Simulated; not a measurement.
# DyGe2Pd2, a composed functional: a self-consistent calculation at fixed positions

Program: an electronic-structure code (development build), plane waves with its own PAW datasets. The cell is a known structure type with other elements put in, at an estimated volume. It was generated, and needn't be a real material.

## Input

Lengths are in Å, energies in eV and positions fractional. Keys for the starting density, mixing and convergence are left out.

```yaml
crystal:
  lattice:
    - [0.0, 4.28172011, 0.0]
    - [4.28172011, 0.0, 0.0]
    - [2.14085956, 2.14085956, -4.99772148]
  atoms:
    - { symbol: Dy, position: [0.0, 0.0, 0.0] }
    - { symbol: Ge, position: [0.375, 0.375, 0.25] }
    - { symbol: Ge, position: [0.625, 0.625, 0.75] }
    - { symbol: Pd, position: [0.75, 0.25, 0.5] }
    - { symbol: Pd, position: [0.25, 0.75, 0.5] }
kpoints:
  mp_grid: { grid: [5, 5, 4], shift: [0.0, 0.0, 0.5] }
magnetization:
  spin_polarized: false
scf:
  occupations: { method: fermi_dirac }
  lower_state_search: "off"
hamiltonian:
  pseudopotentials: { kind: paw }
  xc: { exchange: { rpbe: 0.45, pbe: 0.55 }, correlation: lda }
basis:
  ecutwfc: 420
```

## Result

- Free energy: -33409.0007 eV per cell, -6681.8001 eV per atom (its zero depends on the PAW datasets)
- Energy extrapolated to zero smearing: -33408.6328 eV per cell
- Valence electrons: 84
- k-points at the start of the run: 30
- Spin: not polarised

Electrons near each atom are the smooth valence density's integral over a sphere (radii in Å: Dy 1.40, Ge 1.40, Pd 1.40). The spheres may overlap, only waves up to 11 Å⁻¹ are summed, and the values aren't ionic charges.

| Atom | Electrons |
|---|---|
| Dy 1 | 17.86 |
| Ge 2 | 13.32 |
| Ge 3 | 13.32 |
| Pd 4 | 17.60 |
| Pd 5 | 17.60 |

Long-wave Fourier components of the smooth valence density, as its integral over the cell times exp(-iG·r), in electrons:

| h k l | d, Å | Re | Im |
|---|---|---|---|
| 0 0 1 | 4.998 | -14.1 | 0.00 |
| 0 1 0 | 3.936 | -0.77 | 0.00 |
| 1 0 0 | 3.936 | -0.77 | 0.00 |
| 0 1 1 | 3.936 | -0.77 | 0.00 |
| 1 0 1 | 3.936 | -0.77 | 0.00 |
| 1 1 1 | 3.028 | 8.67 | 0.00 |
| 1 -1 0 | 3.028 | 8.67 | 0.00 |
| 0 1 2 | 2.630 | 24.1 | 0.00 |
| 0 1 -1 | 2.630 | 24.1 | 0.00 |
| 1 0 2 | 2.630 | 24.1 | 0.00 |
| 1 0 -1 | 2.630 | 24.1 | 0.00 |
| 1 1 0 | 2.590 | 31.9 | 0.00 |
| 1 1 2 | 2.590 | 31.9 | 0.00 |
| 1 -1 1 | 2.590 | 31.9 | 0.00 |

A later search on this cell and these settings reached a state 5.1 meV per atom lower, so the state above isn't the ground state.
